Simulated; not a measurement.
# ReTmO6Ba2, PBE: a self-consistent calculation at fixed positions

Program: an electronic-structure code (development build), plane waves with its own PAW datasets. The cell is strained, with displaced atoms. It was generated, and needn't be a real material.

## Input

Lengths are in Å, energies in eV and positions fractional. Keys for the starting density, mixing and convergence are left out.

```yaml
crystal:
  lattice:
    - [0.033274, 4.293513, 4.241932]
    - [4.235671, 0.067626, 4.207579]
    - [4.259615, 4.283105, 0.043682]
  atoms:
    - { symbol: Re, position: [0.991138, 0.012185, 0.970903] }
    - { symbol: Tm, position: [0.516583, 0.471046, 0.510085] }
    - { symbol: O, position: [0.729865, 0.267958, 0.239804] }
    - { symbol: O, position: [0.234065, 0.755894, 0.263902] }
    - { symbol: O, position: [0.24616, 0.765279, 0.752316] }
    - { symbol: O, position: [0.72811, 0.275263, 0.747458] }
    - { symbol: O, position: [0.239112, 0.266781, 0.748398] }
    - { symbol: O, position: [0.728339, 0.750391, 0.249218] }
    - { symbol: Ba, position: [0.220193, 0.221969, 0.284427] }
    - { symbol: Ba, position: [0.754176, 0.726241, 0.745991] }
kpoints:
  mp_grid: { grid: [4, 4, 4], shift: [0.0, 0.0, 0.5] }
magnetization:
  spin_polarized: false
scf:
  occupations: { method: fermi_dirac }
  lower_state_search: "off"
hamiltonian:
  pseudopotentials: { kind: paw }
  xc: pbe
basis:
  ecutwfc: 420
```

## Result

- Free energy: -39090.6918 eV per cell, -3909.0692 eV per atom (its zero depends on the PAW datasets)
- Energy extrapolated to zero smearing: -39090.4972 eV per cell
- Valence electrons: 94
- k-points at the start of the run: 32
- Spin: not polarised

Electrons near each atom are the smooth valence density's integral over a sphere (radii in Å: Re 1.40, Tm 1.40, O 0.95, Ba 1.40). The spheres may overlap, only waves up to 11 Å⁻¹ are summed, and the values aren't ionic charges.

| Atom | Electrons |
|---|---|
| Re 1 | 13.48 |
| Tm 2 | 21.78 |
| O 3 | 5.66 |
| O 4 | 5.57 |
| O 5 | 5.65 |
| O 6 | 5.74 |
| O 7 | 5.66 |
| O 8 | 5.63 |
| Ba 9 | 7.37 |
| Ba 10 | 7.37 |

Long-wave Fourier components of the smooth valence density, as its integral over the cell times exp(-iG·r), in electrons:

| h k l | d, Å | Re | Im |
|---|---|---|---|
| 1 1 1 | 4.939 | -8.16 | 1.41 |
| 1 0 0 | 4.888 | -7.61 | 2.65 |
| 0 0 1 | 4.871 | -9.76 | 3.32 |
| 0 1 0 | 4.835 | -8.79 | -4.18 |
| 1 0 1 | 4.254 | 27.9 | 0.94 |
| 0 1 1 | 4.231 | 28.4 | 1.50 |
| 1 1 0 | 4.202 | 28.8 | -2.05 |
| 1 1 2 | 3.020 | 21.2 | 3.16 |
| 2 1 1 | 3.017 | 21.4 | 0.17 |
| 1 2 1 | 2.985 | 20.9 | 5.77 |
| 1 -1 0 | 2.980 | 21.0 | -6.09 |
| 1 0 -1 | 2.978 | 21.0 | -0.42 |
| 0 1 -1 | 2.962 | 20.2 | 3.42 |
| 2 1 2 | 2.584 | -6.87 | 4.86 |

This state isn't known to be the ground state.
